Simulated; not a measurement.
# P4Cr2, a composed functional: a self-consistent calculation at fixed positions

Program: an electronic-structure code (development build), plane waves with its own PAW datasets. The cell is strained, with displaced atoms. It was generated, and needn't be a real material.

## Input

Lengths are in Å, energies in eV and positions fractional. Keys for the starting density, mixing and convergence are left out.

```yaml
crystal:
  lattice:
    - [-0.083112, 2.961819, -0.057914]
    - [4.119419, -1.593401, -0.04157]
    - [-0.545649, 1.615702, -6.143342]
  atoms:
    - { symbol: P, position: [0.630819, 0.785281, 0.596061] }
    - { symbol: P, position: [0.333809, 0.147813, 0.39729] }
    - { symbol: P, position: [0.187159, 0.249062, 0.960264] }
    - { symbol: P, position: [0.804534, 0.746387, 0.04049] }
    - { symbol: Cr, position: [0.858543, 0.372566, 0.666838] }
    - { symbol: Cr, position: [0.162733, 0.641789, 0.320452] }
kpoints:
  mp_grid: { grid: [7, 5, 3], shift: [0.5, 0.5, 0.0] }
magnetization:
  spin_polarized: false
scf:
  occupations: { method: fermi_dirac }
  lower_state_search: "off"
hamiltonian:
  pseudopotentials: { kind: paw }
  xc:
    exchange: { pbe: { weight: 1.0, kappa: 0.537, mu: 0.1346 } }
    correlation: { pbe: { weight: 1.0, beta: 0.0817 } }
basis:
  ecutwfc: 420
```

## Result

- Free energy: -9640.6638 eV per cell, -1606.7773 eV per atom (its zero depends on the PAW datasets)
- Energy extrapolated to zero smearing: -9640.6065 eV per cell
- Valence electrons: 48
- k-points at the start of the run: 53
- Spin: not polarised

Electrons near each atom are the smooth valence density's integral over a sphere (radii in Å: P 1.39, Cr 1.40). The spheres may overlap, only waves up to 11 Å⁻¹ are summed, and the values aren't ionic charges.

| Atom | Electrons |
|---|---|
| P 1 | 5.29 |
| P 2 | 5.24 |
| P 3 | 4.92 |
| P 4 | 5.03 |
| Cr 5 | 14.34 |
| Cr 6 | 14.56 |

Long-wave Fourier components of the smooth valence density, as the integral over the cell of the density times exp(-iG·r), in electrons:

| h k l | d, Å | Re | Im |
|---|---|---|---|
| 0 0 1 | 6.119 | -10.5 | -0.62 |
| 0 1 0 | 4.066 | -12.4 | 1.20 |
| 0 1 -1 | 3.489 | -7.68 | 0.77 |
| 0 1 1 | 3.292 | 16.9 | -0.97 |
| 0 0 2 | 3.059 | -6.55 | -0.84 |
| 1 -1 1 | 2.792 | 9.72 | 0.44 |
| 1 -1 0 | 2.718 | -13.7 | 0.27 |
| 1 0 1 | 2.676 | -15.7 | 0.53 |
| 1 0 0 | 2.658 | 9.30 | -0.84 |
| 0 1 -2 | 2.522 | 13.7 | -2.39 |
| 1 -1 2 | 2.392 | 10.5 | 0.32 |
| 0 1 2 | 2.373 | -1.30 | 0.33 |
| 1 0 2 | 2.287 | 7.26 | 0.24 |
| 1 -1 -1 | 2.260 | 6.95 | -0.35 |

This state isn't known to be the ground state. Spin polarisation was switched off, and a magnetic state may lie much lower.
